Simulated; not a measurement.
# Be2Sb2S2, r2SCAN: a self-consistent calculation at fixed positions

Program: an electronic-structure code (development build), plane waves with its own PAW datasets. The cell is a known structure type with other elements put in, then strained and with its atoms displaced. It was generated, and needn't be a real material.

## Input

Lengths are in Å, energies in eV and positions fractional. Keys for the starting density, mixing and convergence are left out.

```yaml
crystal:
  lattice:
    - [0.008467, 0.022424, 4.713774]
    - [3.44374, 0.080814, 0.006161]
    - [1.857263, 6.129179, -2.325616]
  atoms:
    - { symbol: Be, position: [0.611795, 0.872712, 0.251203] }
    - { symbol: Be, position: [0.378428, 0.130256, 0.740624] }
    - { symbol: Sb, position: [0.243667, 0.515748, 0.998263] }
    - { symbol: Sb, position: [0.760636, 0.516779, 0.001651] }
    - { symbol: S, position: [0.21737, 0.793558, 0.430893] }
    - { symbol: S, position: [0.788873, 0.205578, 0.579105] }
kpoints:
  mp_grid: { grid: [4, 6, 3], shift: [0.5, 0.0, 0.5] }
magnetization:
  spin_polarized: false
scf:
  occupations: { method: fermi_dirac }
  lower_state_search: "off"
hamiltonian:
  pseudopotentials: { kind: paw }
  xc: r2scan
basis:
  ecutwfc: 500
```

## Result

- Free energy: -14990.2322 eV per cell, -2498.3720 eV per atom (its zero depends on the PAW datasets)
- Energy extrapolated to zero smearing: -14990.1995 eV per cell
- Valence electrons: 46
- k-points at the start of the run: 36
- Spin: not polarised

Electrons near each atom are the smooth valence density's integral over a sphere (radii in Å: Be 1.31, Sb 1.40, S 1.32). The spheres may overlap, only waves up to 11 Å⁻¹ are summed, and the values aren't ionic charges.

| Atom | Electrons |
|---|---|
| Be 1 | 1.65 |
| Be 2 | 1.67 |
| Sb 3 | 13.67 |
| Sb 4 | 13.65 |
| S 5 | 5.18 |
| S 6 | 5.17 |

Long-wave Fourier components of the smooth valence density, as its integral over the cell times exp(-iG·r), in electrons:

| h k l | d, Å | Re | Im |
|---|---|---|---|
| 0 0 1 | 6.095 | 16.7 | 0.28 |
| 1 0 0 | 4.410 | 1.46 | -0.11 |
| 1 0 -1 | 4.383 | 1.57 | 0.00 |
| 0 1 1 | 3.352 | -17.1 | 1.95 |
| 0 1 0 | 3.272 | -16.3 | 1.94 |
| 1 0 1 | 3.092 | -1.79 | 0.22 |
| 1 0 -2 | 3.064 | -2.30 | -0.20 |
| 0 0 2 | 3.047 | 20.2 | -0.27 |
| 1 1 0 | 2.784 | 2.93 | -0.01 |
| 1 -1 -1 | 2.775 | 3.20 | -0.01 |
| 0 1 2 | 2.688 | -19.0 | 1.76 |
| 1 1 1 | 2.574 | -4.53 | 0.27 |
| 0 1 -1 | 2.568 | -18.2 | 1.51 |
| 1 -1 -2 | 2.556 | -3.77 | -0.16 |

This state isn't known to be the ground state.
